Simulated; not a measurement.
# Lu2K2S4, PBE: a self-consistent calculation at fixed positions

Program: an electronic-structure code (development build), plane waves with its own PAW datasets. The cell is strained, with displaced atoms. It was generated, and needn't be a real material.

## Input

Lengths are in Å, energies in eV and positions fractional. Keys for the starting density, mixing and convergence are left out.

```yaml
crystal:
  lattice:
    - [5.858156, 3.31757, -0.004149]
    - [-1.946617, 3.307001, 0.077657]
    - [-2.025179, 1.222518, 7.150473]
  atoms:
    - { symbol: Lu, position: [0.232176, 0.251486, 0.510919] }
    - { symbol: Lu, position: [0.758407, 0.789722, 0.501012] }
    - { symbol: K, position: [0.009185, 0.005463, 0.99478] }
    - { symbol: K, position: [0.491983, 0.55982, 0.999002] }
    - { symbol: S, position: [0.119696, 0.654549, 0.71608] }
    - { symbol: S, position: [0.617471, 0.157719, 0.714915] }
    - { symbol: S, position: [0.361926, 0.851029, 0.303623] }
    - { symbol: S, position: [0.888751, 0.359098, 0.305323] }
kpoints:
  mp_grid: { grid: [3, 5, 3], shift: [0.5, 0.0, 0.5] }
magnetization:
  spin_polarized: false
scf:
  occupations: { method: fermi_dirac }
  lower_state_search: "off"
hamiltonian:
  pseudopotentials: { kind: paw }
  xc: pbe
basis:
  ecutwfc: 420
```

## Result

- Free energy: -36162.8004 eV per cell, -4520.3500 eV per atom (its zero depends on the PAW datasets)
- Energy extrapolated to zero smearing: -36162.8004 eV per cell
- Valence electrons: 92
- k-points at the start of the run: 23
- Spin: not polarised

Electrons near each atom are the smooth valence density's integral over a sphere (radii in Å: Lu 1.40, K 1.40, S 1.32). The spheres may overlap, only waves up to 11 Å⁻¹ are summed, and the values aren't ionic charges.

| Atom | Electrons |
|---|---|
| Lu 1 | 22.99 |
| Lu 2 | 22.91 |
| K 3 | 7.91 |
| K 4 | 7.91 |
| S 5 | 5.52 |
| S 6 | 5.42 |
| S 7 | 5.43 |
| S 8 | 5.53 |

Long-wave Fourier components of the smooth valence density, as its integral over the cell times exp(-iG·r), in electrons:

| h k l | d, Å | Re | Im |
|---|---|---|---|
| 0 0 1 | 7.107 | -35.9 | 2.40 |
| 1 0 0 | 6.648 | 4.25 | -1.42 |
| 1 0 -1 | 5.286 | -4.51 | -0.57 |
| 1 0 1 | 4.515 | -2.80 | -0.88 |
| 0 1 1 | 3.740 | -2.74 | 2.84 |
| 0 1 0 | 3.665 | 4.75 | 1.44 |
| 0 0 2 | 3.553 | 37.2 | -0.87 |
| 1 0 -2 | 3.360 | 4.78 | -0.32 |
| 1 -1 -1 | 3.333 | -23.8 | -4.99 |
| 2 0 0 | 3.324 | -24.2 | -2.28 |
| 1 1 0 | 3.252 | -22.6 | 1.28 |
| 2 0 -1 | 3.210 | 33.8 | 1.93 |
| 1 1 1 | 3.191 | 33.3 | -5.87 |
| 1 -1 0 | 3.169 | 33.5 | 7.06 |

This state isn't known to be the ground state.
